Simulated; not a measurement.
# BaSnAg2Se4, PBE with spin-orbit coupling: a self-consistent calculation at fixed positions

Program: an electronic-structure code (development build), plane waves with its own PAW datasets. The cell is strained, with displaced atoms. It was generated, and needn't be a real material.

## Input

Lengths are in Å, energies in eV and positions fractional. Keys for the starting density, mixing and convergence are left out.

```yaml
crystal:
  lattice:
    - [-3.488088, 3.621273, 4.140378]
    - [3.315892, -3.726645, 4.088202]
    - [3.628208, 3.85959, -4.235158]
  atoms:
    - { symbol: Ba, position: [0.000555, 0.991345, 0.991751] }
    - { symbol: Sn, position: [0.480936, 0.485531, 0.985096] }
    - { symbol: Ag, position: [0.68172, 0.217066, 0.500846] }
    - { symbol: Ag, position: [0.313359, 0.803445, 0.493925] }
    - { symbol: Se, position: [0.526245, 0.526908, 0.415784] }
    - { symbol: Se, position: [0.136751, 0.111222, 0.617066] }
    - { symbol: Se, position: [0.486175, 0.883657, 0.007708] }
    - { symbol: Se, position: [0.876112, 0.469471, 0.998363] }
kpoints:
  mp_grid: { grid: [4, 4, 4], shift: [0.5, 0.0, 0.5] }
magnetization:
  noncollinear: true
  spin_orbit: true
scf:
  occupations: { method: methfessel_paxton, width: 0.1057 }
hamiltonian:
  pseudopotentials: { kind: paw_fr }
  xc: pbe
basis:
  ecutwfc: 420
```

## Result

- Free energy: -49048.6634 eV per cell, -6131.0829 eV per atom (its zero depends on the PAW datasets)
- Energy extrapolated to zero smearing: -49048.6635 eV per cell
- Valence electrons: 126
- k-points at the start of the run: 32
- Spin: spinor wavefunctions, with every site's spin moment under 0.01 μB

Electrons near each atom are the smooth valence density's integral over a sphere (radii in Å: Ba 1.40, Sn 1.40, Ag 1.40, Se 1.40). The spheres may overlap, only waves up to 11 Å⁻¹ are summed, and the values aren't ionic charges.

| Atom | Electrons |
|---|---|
| Ba 1 | 7.35 |
| Sn 2 | 12.41 |
| Ag 3 | 18.06 |
| Ag 4 | 18.11 |
| Se 5 | 15.13 |
| Se 6 | 15.23 |
| Se 7 | 15.10 |
| Se 8 | 15.08 |

Long-wave Fourier components of the smooth valence density, as its integral over the cell times exp(-iG·r), in electrons:

| h k l | d, Å | Re | Im |
|---|---|---|---|
| 0 1 -1 | 5.599 | -21.4 | -1.41 |
| 1 0 0 | 5.465 | -26.6 | -1.25 |
| 1 0 -1 | 5.413 | 2.42 | -0.08 |
| 0 1 0 | 5.196 | -2.16 | -1.18 |
| 0 0 1 | 5.181 | -9.49 | 2.64 |
| 1 -1 0 | 4.993 | -9.66 | -4.09 |
| 1 1 -1 | 4.111 | -40.3 | 1.49 |
| 1 -1 1 | 3.738 | 4.69 | 8.17 |
| 1 -1 -1 | 3.468 | 0.57 | 0.34 |
| 1 1 -2 | 3.298 | 32.5 | -32.6 |
| 2 0 -1 | 3.195 | 27.2 | 33.2 |
| 0 2 -1 | 3.153 | 28.9 | 28.6 |
| 1 1 0 | 3.148 | 28.8 | -31.5 |
| 0 1 -2 | 3.142 | 4.16 | 24.7 |

This state isn't known to be the ground state.
